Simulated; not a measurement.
# Ag3Bi3S6, PBE: a self-consistent calculation at fixed positions

Program: an electronic-structure code (development build), plane waves with its own PAW datasets. The cell is strained, with displaced atoms. It was generated, and needn't be a real material.

## Input

Lengths are in Å, energies in eV and positions fractional. Keys for the starting density, mixing and convergence are left out.

```yaml
crystal:
  lattice:
    - [2.007665, 3.513452, 0.011157]
    - [-2.000148, 3.509111, -0.01121]
    - [0.104744, -0.000143, 18.862623]
  atoms:
    - { symbol: Ag, position: [0.986781, 0.005098, 0.997339] }
    - { symbol: Ag, position: [0.361509, 0.284248, 0.667332] }
    - { symbol: Ag, position: [0.642938, 0.652972, 0.318036] }
    - { symbol: Bi, position: [0.002903, 0.035205, 0.495999] }
    - { symbol: Bi, position: [0.311818, 0.37006, 0.16116] }
    - { symbol: Bi, position: [0.699058, 0.671035, 0.839951] }
    - { symbol: S, position: [0.967999, 0.988942, 0.249651] }
    - { symbol: S, position: [0.953627, 0.021102, 0.749329] }
    - { symbol: S, position: [0.3339, 0.293341, 0.92489] }
    - { symbol: S, position: [0.670338, 0.671282, 0.068706] }
    - { symbol: S, position: [0.333432, 0.356464, 0.407399] }
    - { symbol: S, position: [0.691231, 0.693914, 0.597461] }
kpoints:
  mp_grid: { grid: [5, 5, 1], shift: [0.0, 0.5, 0.0] }
magnetization:
  spin_polarized: false
scf:
  occupations: { method: fermi_dirac }
  lower_state_search: "off"
hamiltonian:
  pseudopotentials: { kind: paw }
  xc: pbe
basis:
  ecutwfc: 420
```

## Result

- Free energy: -65375.9665 eV per cell, -5447.9972 eV per atom (its zero depends on the PAW datasets)
- Energy extrapolated to zero smearing: -65375.9642 eV per cell
- Valence electrons: 138
- k-points at the start of the run: 13
- Spin: not polarised

Electrons near each atom are the smooth valence density's integral over a sphere (radii in Å: Ag 1.40, Bi 1.40, S 1.32). The spheres may overlap, only waves up to 11 Å⁻¹ are summed, and the values aren't ionic charges.

| Atom | Electrons |
|---|---|
| Ag 1 | 18.01 |
| Ag 2 | 18.00 |
| Ag 3 | 17.95 |
| Bi 4 | 12.58 |
| Bi 5 | 12.63 |
| Bi 6 | 12.66 |
| S 7 | 5.30 |
| S 8 | 5.25 |
| S 9 | 5.33 |
| S 10 | 5.26 |
| S 11 | 5.21 |
| S 12 | 5.24 |

Long-wave Fourier components of the smooth valence density, as the integral over the cell of the density times exp(-iG·r), in electrons:

| h k l | d, Å | Re | Im |
|---|---|---|---|
| 0 0 1 | 18.862 | 3.47 | -0.52 |
| 0 0 2 | 9.431 | -1.29 | -0.50 |
| 0 0 3 | 6.287 | 17.6 | 4.86 |
| 0 0 4 | 4.715 | 3.39 | 0.81 |
| 0 0 5 | 3.772 | -5.99 | -5.69 |
| 1 1 0 | 3.511 | -1.04 | -0.22 |
| 1 0 0 | 3.484 | -0.73 | 3.29 |
| 0 1 0 | 3.478 | 2.23 | -3.23 |
| 1 1 -1 | 3.452 | 13.3 | 9.15 |
| 1 1 1 | 3.452 | -3.14 | -4.15 |
| 1 0 1 | 3.432 | 12.7 | 2.81 |
| 0 1 -1 | 3.426 | -5.20 | -3.22 |
| 1 0 -1 | 3.420 | 5.21 | 1.54 |
| 0 1 1 | 3.414 | 14.7 | 10.5 |

This state isn't known to be the ground state.
